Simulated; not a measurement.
# Sb3OsHf2, PBE: a self-consistent calculation at fixed positions

Program: an electronic-structure code (development build), plane waves with its own PAW datasets. The cell is a known structure type with other elements put in, at an estimated volume. It was generated, and needn't be a real material.

## Input

Lengths are in Å, energies in eV and positions fractional. Keys for the starting density, mixing and convergence are left out.

```yaml
crystal:
  lattice:
    - [3.892593, 0.0, 0.0]
    - [0.0, 3.892593, 0.0]
    - [0.0, 0.0, 8.531127]
  atoms:
    - { symbol: Sb, position: [0.5, 0.5, 0.0] }
    - { symbol: Os, position: [0.0, 0.0, 0.0] }
    - { symbol: Hf, position: [0.0, 0.5, 0.734] }
    - { symbol: Hf, position: [0.5, 0.0, 0.266] }
    - { symbol: Sb, position: [0.0, 0.5, 0.382] }
    - { symbol: Sb, position: [0.5, 0.0, 0.618] }
kpoints:
  mp_grid: { grid: [5, 5, 2], shift: [0.0, 0.0, 0.0] }
magnetization:
  spin_polarized: false
scf:
  occupations: { method: fermi_dirac }
  lower_state_search: "off"
hamiltonian:
  pseudopotentials: { kind: paw }
  xc: pbe
basis:
  ecutwfc: 420
```

## Result

- Free energy: -62281.6393 eV per cell, -10380.2732 eV per atom (its zero depends on the PAW datasets)
- Energy extrapolated to zero smearing: -62281.5717 eV per cell
- Valence electrons: 113
- k-points at the start of the run: 12
- Spin: not polarised

Electrons near each atom are the smooth valence density's integral over a sphere (radii in Å: Sb 1.40, Os 1.40, Hf 1.40). The spheres may overlap, only waves up to 11 Å⁻¹ are summed, and the values aren't ionic charges.

| Atom | Electrons |
|---|---|
| Sb 1 | 13.37 |
| Os 2 | 14.83 |
| Hf 3 | 24.00 |
| Hf 4 | 24.00 |
| Sb 5 | 13.28 |
| Sb 6 | 13.28 |

Long-wave Fourier components of the smooth valence density, as its integral over the cell times exp(-iG·r), in electrons:

| h k l | d, Å | Re | Im |
|---|---|---|---|
| 0 0 1 | 8.531 | 3.33 | 0.00 |
| 0 0 2 | 4.266 | -15.7 | 0.00 |
| 0 1 0 | 3.893 | 0.72 | 0.00 |
| 1 0 0 | 3.893 | 0.72 | 0.00 |
| 0 1 1 | 3.541 | 0.56 | -24.5 |
| 0 1 -1 | 3.541 | 0.56 | 24.5 |
| 1 0 1 | 3.541 | 0.56 | 24.5 |
| 1 0 -1 | 3.541 | 0.56 | -24.5 |
| 0 1 2 | 2.875 | 0.13 | -10.4 |
| 0 1 -2 | 2.875 | 0.13 | 10.4 |
| 1 0 2 | 2.875 | 0.13 | 10.4 |
| 1 0 -2 | 2.875 | 0.13 | -10.4 |
| 0 0 3 | 2.844 | 37.3 | 0.00 |
| 1 1 0 | 2.752 | -32.6 | 0.00 |

This state isn't known to be the ground state.
